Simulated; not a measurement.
# PLiS4Zn, a composed functional: a self-consistent calculation at fixed positions

Program: an electronic-structure code (development build), plane waves with its own PAW datasets. The cell matches entry 1531663 of the Crystallography Open Database, at 1.042 times its volume per atom.

## Input

Lengths are in Å, energies in eV and positions fractional. Keys for the starting density, mixing and convergence are left out.

```yaml
crystal:
  lattice:
    - [0.0, 5.818199, 0.0]
    - [5.818199, 0.0, 0.0]
    - [2.9091, 2.9091, -4.519295]
  atoms:
    - { symbol: P, position: [0.75, 0.25, 0.5] }
    - { symbol: Li, position: [0.5, 0.5, 0.0] }
    - { symbol: S, position: [0.412, 0.9223, 0.7304] }
    - { symbol: S, position: [0.0777, 0.1424, 0.2696] }
    - { symbol: S, position: [0.8576, 0.3473, 0.7304] }
    - { symbol: S, position: [0.6527, 0.588, 0.2696] }
    - { symbol: Zn, position: [0.0, 0.0, 0.0] }
kpoints:
  mp_grid: { grid: [4, 4, 4], shift: [0.0, 0.0, 0.0] }
magnetization:
  spin_polarized: false
scf:
  occupations: { method: fermi_dirac, width: 0.0555 }
  lower_state_search: "off"
hamiltonian:
  pseudopotentials: { kind: paw }
  xc: { exchange: rpw86, correlation: pbe }
basis:
  ecutwfc: 420
```

## Result

- Free energy: -7993.4228 eV per cell, -1141.9175 eV per atom (its zero depends on the PAW datasets)
- Energy extrapolated to zero smearing: -7993.4228 eV per cell
- Valence electrons: 44
- k-points at the start of the run: 14
- Spin: not polarised

Electrons near each atom are the smooth valence density's integral over a sphere (radii in Å: P 1.39, Li 1.40, S 1.32, Zn 1.40). The spheres may overlap, only waves up to 11 Å⁻¹ are summed, and the values aren't ionic charges.

| Atom | Electrons |
|---|---|
| P 1 | 5.43 |
| Li 2 | 2.82 |
| S 3 | 5.46 |
| S 4 | 5.46 |
| S 5 | 5.46 |
| S 6 | 5.46 |
| Zn 7 | 11.33 |

Long-wave Fourier components of the smooth valence density, as its integral over the cell times exp(-iG·r), in electrons:

| h k l | d, Å | Re | Im |
|---|---|---|---|
| 0 1 0 | 4.892 | 8.21 | -5.84 |
| 1 0 0 | 4.892 | 8.21 | 5.84 |
| 0 1 1 | 4.892 | 8.21 | 5.84 |
| 1 0 1 | 4.892 | 8.21 | -5.84 |
| 0 0 1 | 4.519 | 7.06 | 0.00 |
| 1 1 1 | 4.114 | 8.49 | 0.00 |
| 1 -1 0 | 4.114 | 8.49 | 0.00 |
| 1 1 0 | 3.042 | 12.0 | -10.2 |
| 1 1 2 | 3.042 | 12.0 | 10.2 |
| 1 -1 1 | 3.042 | 12.0 | -10.2 |
| 1 -1 -1 | 3.042 | 12.0 | 10.2 |
| 0 2 1 | 2.909 | 2.49 | 0.00 |
| 2 0 1 | 2.909 | 2.49 | 0.00 |
| 0 1 2 | 2.675 | 5.87 | -0.08 |

This state isn't known to be the ground state.
